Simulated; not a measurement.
# Sn2Se8Rh4Ba2, a composed functional: a self-consistent calculation at fixed positions

Program: an electronic-structure code (development build), plane waves with its own PAW datasets. The cell is a known structure type with other elements put in, then strained and with its atoms displaced. It was generated, and needn't be a real material.

## Input

Lengths are in Å, energies in eV and positions fractional. Keys for the starting density, mixing and convergence are left out.

```yaml
crystal:
  lattice:
    - [-10.867387, -0.293317, -0.241127]
    - [-0.074751, -5.38872, 3.325983]
    - [0.220891, 5.398326, 3.341959]
  atoms:
    - { symbol: Sn, position: [0.767987, 0.448483, 0.757826] }
    - { symbol: Sn, position: [0.265432, 0.771308, 0.4401] }
    - { symbol: Se, position: [0.740116, 0.123621, 0.303377] }
    - { symbol: Se, position: [0.251052, 0.31619, 0.129974] }
    - { symbol: Se, position: [0.760349, 0.805841, 0.697088] }
    - { symbol: Se, position: [0.248825, 0.668536, 0.821571] }
    - { symbol: Se, position: [0.910603, 0.439046, 0.978565] }
    - { symbol: Se, position: [0.103366, 0.02526, 0.49807] }
    - { symbol: Se, position: [0.563654, 0.520749, 0.014439] }
    - { symbol: Se, position: [0.4003, 0.029514, 0.488826] }
    - { symbol: Rh, position: [0.858715, 0.815129, 0.36137] }
    - { symbol: Rh, position: [0.135474, 0.394978, 0.804779] }
    - { symbol: Rh, position: [0.606916, 0.781766, 0.358587] }
    - { symbol: Rh, position: [0.377092, 0.366319, 0.790565] }
    - { symbol: Ba, position: [0.011161, 0.987615, 0.002203] }
    - { symbol: Ba, position: [0.507404, 0.011315, 0.020066] }
kpoints:
  mp_grid: { grid: [2, 3, 3], shift: [0.5, 0.5, 0.5] }
magnetization:
  spin_polarized: false
scf:
  occupations: { method: fermi_dirac }
  lower_state_search: "off"
hamiltonian:
  pseudopotentials: { kind: paw }
  xc: { exchange: { b88: 0.88, rpw86: 0.12 }, correlation: pbe }
basis:
  ecutwfc: 420
```

## Result

- Free energy: -93606.4946 eV per cell, -5850.4059 eV per atom (its zero depends on the PAW datasets)
- Energy extrapolated to zero smearing: -93606.3326 eV per cell
- Valence electrons: 244
- k-points at the start of the run: 9
- Spin: not polarised

Electrons near each atom are the smooth valence density's integral over a sphere (radii in Å: Sn 1.40, Se 1.40, Rh 1.40, Ba 1.40). The spheres may overlap, only waves up to 11 Å⁻¹ are summed, and the values aren't ionic charges.

| Atom | Electrons |
|---|---|
| Sn 1 | 12.81 |
| Sn 2 | 12.78 |
| Se 3 | 15.06 |
| Se 4 | 15.01 |
| Se 5 | 15.21 |
| Se 6 | 15.64 |
| Se 7 | 15.61 |
| Se 8 | 15.40 |
| Se 9 | 15.61 |
| Se 10 | 15.78 |
| Rh 11 | 16.18 |
| Rh 12 | 16.69 |
| Rh 13 | 16.50 |
| Rh 14 | 16.72 |
| Ba 15 | 7.42 |
| Ba 16 | 7.43 |

Long-wave Fourier components of the smooth valence density, as its integral over the cell times exp(-iG·r), in electrons:

| h k l | d, Å | Re | Im |
|---|---|---|---|
| 1 0 0 | 10.847 | -4.53 | -5.28 |
| 0 0 1 | 5.670 | 0.05 | 13.6 |
| 0 1 0 | 5.664 | -5.10 | 10.3 |
| 2 0 0 | 5.424 | -41.9 | 5.82 |
| 0 1 -1 | 5.388 | -72.8 | 10.7 |
| 1 0 -1 | 5.167 | -19.4 | -12.0 |
| 1 -1 0 | 5.039 | 23.8 | 13.2 |
| 1 1 0 | 5.003 | -22.2 | 2.37 |
| 1 1 -1 | 4.933 | 1.72 | 7.20 |
| 1 0 1 | 4.894 | 23.0 | 4.63 |
| 1 -1 1 | 4.724 | 6.26 | 7.54 |
| 2 0 -1 | 4.055 | 26.0 | 9.23 |
| 2 -1 0 | 3.935 | 5.36 | 8.47 |
| 2 1 -1 | 3.930 | -25.6 | -8.27 |

This state isn't known to be the ground state.
